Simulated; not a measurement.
# Pd5ZnSe, PBEsol: a self-consistent calculation at fixed positions

Program: an electronic-structure code (development build), plane waves with its own PAW datasets. The cell is strained, with displaced atoms. It was generated, and needn't be a real material.

## Input

Lengths are in Å, energies in eV and positions fractional. Keys for the starting density, mixing and convergence are left out.

```yaml
crystal:
  lattice:
    - [3.940501, -0.017375, 0.011368]
    - [-0.017375, 3.936263, 0.018744]
    - [0.019965, 0.032921, 6.922293]
  atoms:
    - { symbol: Pd, position: [0.497259, 0.983093, 0.717986], spin: 1, spin_axis: [-0.38884, 0.12872, 0.91227] }
    - { symbol: Pd, position: [0.030623, 0.516023, 0.716077], spin: 1, spin_axis: [-0.70017, -0.6882, 0.1901] }
    - { symbol: Pd, position: [0.522831, 0.04658, 0.286678], spin: 1, spin_axis: [0.36373, -0.78005, -0.50914] }
    - { symbol: Pd, position: [0.993852, 0.511366, 0.266005], spin: 1, spin_axis: [-0.43992, -0.86067, 0.25636] }
    - { symbol: Pd, position: [0.007312, 0.012401, 0.014373], spin: 1, spin_axis: [-0.42785, -0.57328, -0.69878] }
    - { symbol: Zn, position: [0.499146, 0.499783, 0.030339] }
    - { symbol: Se, position: [0.018621, 0.016932, 0.514529] }
kpoints:
  mp_grid: { grid: [5, 5, 3], shift: [0.5, 0.0, 0.5] }
magnetization:
  noncollinear: true
  spin_orbit: false
scf:
  occupations: { method: fermi_dirac }
hamiltonian:
  pseudopotentials: { kind: paw }
  xc: pbesol
basis:
  ecutwfc: 420
```

## Result

- Free energy: -43240.1103 eV per cell, -6177.1586 eV per atom (its zero depends on the PAW datasets)
- Energy extrapolated to zero smearing: -43240.0783 eV per cell
- Valence electrons: 118
- k-points at the start of the run: 75
- Spin: spinor wavefunctions, with every site's spin moment under 0.01 μB

Electrons near each atom are the smooth valence density's integral over a sphere (radii in Å: Pd 1.40, Zn 1.40, Se 1.40). The spheres may overlap, only waves up to 11 Å⁻¹ are summed, and the values aren't ionic charges.

| Atom | Electrons |
|---|---|
| Pd 1 | 17.46 |
| Pd 2 | 17.45 |
| Pd 3 | 17.49 |
| Pd 4 | 17.50 |
| Pd 5 | 17.36 |
| Zn 6 | 11.40 |
| Se 7 | 15.55 |

Long-wave Fourier components of the smooth valence density, as its integral over the cell times exp(-iG·r), in electrons:

| h k l | d, Å | Re | Im |
|---|---|---|---|
| 0 0 1 | 6.922 | 0.54 | -2.44 |
| 1 0 0 | 3.940 | 16.4 | -2.51 |
| 0 1 0 | 3.936 | 16.0 | -2.56 |
| 0 0 2 | 3.461 | -15.1 | -9.94 |
| 0 1 1 | 3.436 | -14.3 | 2.84 |
| 1 0 1 | 3.433 | -1.14 | 1.77 |
| 1 0 -1 | 3.416 | -11.0 | -0.14 |
| 0 1 -1 | 3.408 | -3.75 | -1.98 |
| 1 -1 0 | 2.797 | -14.2 | -0.60 |
| 1 1 0 | 2.772 | -13.1 | 3.19 |
| 0 1 2 | 2.611 | 15.3 | 0.02 |
| 1 0 2 | 2.608 | 9.87 | -4.72 |
| 1 -1 -1 | 2.596 | 19.8 | 2.01 |
| 1 0 -2 | 2.593 | 13.6 | 1.96 |

This state isn't known to be the ground state.
